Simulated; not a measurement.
# Mn4Ge4Y4, PBE: a self-consistent calculation at fixed positions

Program: an electronic-structure code (development build), plane waves with its own PAW datasets. The cell is strained, with displaced atoms. It was generated, and needn't be a real material.

## Input

Lengths are in Å, energies in eV and positions fractional. Keys for the starting density, mixing and convergence are left out.

```yaml
crystal:
  lattice:
    - [6.897045, -0.05297, 0.002215]
    - [-0.030889, 4.048158, -0.013549]
    - [0.002569, -0.026952, 7.996051]
  atoms:
    - { symbol: Mn, position: [0.131557, 0.2365, 0.017344] }
    - { symbol: Mn, position: [0.342084, 0.805394, 0.5561] }
    - { symbol: Mn, position: [0.682008, 0.252834, 0.434458] }
    - { symbol: Mn, position: [0.902306, 0.695263, 0.942416] }
    - { symbol: Ge, position: [0.234486, 0.206426, 0.344516] }
    - { symbol: Ge, position: [0.289507, 0.774782, 0.895646] }
    - { symbol: Ge, position: [0.812232, 0.29547, 0.109794] }
    - { symbol: Ge, position: [0.745662, 0.833129, 0.62822] }
    - { symbol: "Y", position: [0.988301, 0.277145, 0.678326] }
    - { symbol: "Y", position: [0.4955, 0.76792, 0.193172] }
    - { symbol: "Y", position: [0.553335, 0.247838, 0.810725] }
    - { symbol: "Y", position: [0.944371, 0.722854, 0.332615] }
kpoints:
  mp_grid: { grid: [3, 5, 3], shift: [0.5, 0.5, 0.0] }
magnetization:
  spin_polarized: false
scf:
  occupations: { method: fermi_dirac }
  lower_state_search: "off"
hamiltonian:
  pseudopotentials: { kind: paw }
  xc: pbe
basis:
  ecutwfc: 420
```

## Result

- Free energy: -48169.8334 eV per cell, -4014.1528 eV per atom (its zero depends on the PAW datasets)
- Energy extrapolated to zero smearing: -48169.5510 eV per cell
- Valence electrons: 160
- k-points at the start of the run: 23
- Spin: not polarised

Electrons near each atom are the smooth valence density's integral over a sphere (radii in Å: Mn 1.40, Ge 1.40, Y 1.40). The spheres may overlap, only waves up to 11 Å⁻¹ are summed, and the values aren't ionic charges.

| Atom | Electrons |
|---|---|
| Mn 1 | 14.65 |
| Mn 2 | 14.22 |
| Mn 3 | 14.53 |
| Mn 4 | 14.67 |
| Ge 5 | 13.05 |
| Ge 6 | 13.22 |
| Ge 7 | 13.43 |
| Ge 8 | 13.44 |
| Y 9 | 9.17 |
| Y 10 | 8.95 |
| Y 11 | 9.08 |
| Y 12 | 9.16 |

Long-wave Fourier components of the smooth valence density, as the integral over the cell of the density times exp(-iG·r), in electrons:

| h k l | d, Å | Re | Im |
|---|---|---|---|
| 0 0 1 | 7.996 | 3.09 | 1.17 |
| 1 0 0 | 6.896 | 10.1 | 5.00 |
| 1 0 1 | 5.224 | 17.7 | -8.62 |
| 1 0 -1 | 5.221 | 18.5 | -3.96 |
| 0 1 0 | 4.048 | 6.59 | -2.23 |
| 0 0 2 | 3.998 | 20.5 | 6.32 |
| 0 1 -1 | 3.621 | 7.29 | -5.33 |
| 0 1 1 | 3.602 | -29.9 | 2.16 |
| 1 -1 0 | 3.514 | -14.4 | -0.37 |
| 1 1 0 | 3.468 | -3.16 | -17.0 |
| 1 0 2 | 3.460 | 25.1 | -3.39 |
| 1 0 -2 | 3.458 | -8.39 | -3.40 |
| 2 0 0 | 3.448 | -24.8 | 12.5 |
| 1 -1 1 | 3.225 | -1.08 | -6.58 |

This state isn't known to be the ground state. Spin polarisation was switched off, and a magnetic state may lie much lower.
